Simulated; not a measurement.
# SnMnCo2, r2SCAN: a self-consistent calculation at fixed positions

Program: an electronic-structure code (development build), plane waves with its own PAW datasets. The cell is strained, with displaced atoms. It was generated, and needn't be a real material.

## Input

Lengths are in Å, energies in eV and positions fractional. Keys for the starting density, mixing and convergence are left out.

```yaml
crystal:
  lattice:
    - [-0.003968, 3.12091, 3.089373]
    - [3.065803, -0.006143, 3.091548]
    - [3.022361, 3.079642, 0.037299]
  atoms:
    - { symbol: Sn, position: [0.511698, 0.479181, 0.503994] }
    - { symbol: Mn, position: [0.005976, 0.988906, 0.008424] }
    - { symbol: Co, position: [0.252397, 0.220932, 0.279711] }
    - { symbol: Co, position: [0.749875, 0.742062, 0.73725] }
kpoints:
  mp_grid: { grid: [5, 5, 5], shift: [0.0, 0.0, 0.0] }
magnetization:
  spin_polarized: false
scf:
  occupations: { method: fermi_dirac }
  lower_state_search: "off"
hamiltonian:
  pseudopotentials: { kind: paw }
  xc: r2scan
basis:
  ecutwfc: 500
```

## Result

- Free energy: -20202.7298 eV per cell, -5050.6825 eV per atom (its zero depends on the PAW datasets)
- Energy extrapolated to zero smearing: -20202.5124 eV per cell
- Valence electrons: 63
- k-points at the start of the run: 63
- Spin: not polarised

Electrons near each atom are the smooth valence density's integral over a sphere (radii in Å: Sn 1.40, Mn 1.40, Co 1.39). The spheres may overlap, only waves up to 11 Å⁻¹ are summed, and the values aren't ionic charges.

| Atom | Electrons |
|---|---|
| Sn 1 | 12.43 |
| Mn 2 | 14.33 |
| Co 3 | 16.67 |
| Co 4 | 16.67 |

Long-wave Fourier components of the smooth valence density, as the integral over the cell of the density times exp(-iG·r), in electrons:

| h k l | d, Å | Re | Im |
|---|---|---|---|
| 0 1 0 | 3.569 | 3.98 | -0.21 |
| 1 0 0 | 3.565 | 1.92 | 0.26 |
| 1 1 1 | 3.559 | 4.18 | -0.42 |
| 0 0 1 | 3.502 | -1.49 | -0.18 |
| 1 0 1 | 3.103 | -6.49 | -0.26 |
| 1 1 0 | 3.071 | -6.55 | -1.98 |
| 0 1 1 | 3.046 | -6.67 | -0.56 |
| 2 1 1 | 2.196 | 34.6 | 0.29 |
| 1 -1 0 | 2.191 | 34.2 | -4.58 |
| 1 2 1 | 2.177 | 34.0 | 4.85 |
| 0 1 -1 | 2.170 | 33.5 | 5.27 |
| 1 1 2 | 2.157 | 33.7 | -0.50 |
| 1 0 -1 | 2.149 | 33.8 | 0.78 |
| 2 0 1 | 1.878 | 4.91 | -0.26 |

This state isn't known to be the ground state. Spin polarisation was switched off, and a magnetic state may lie much lower.
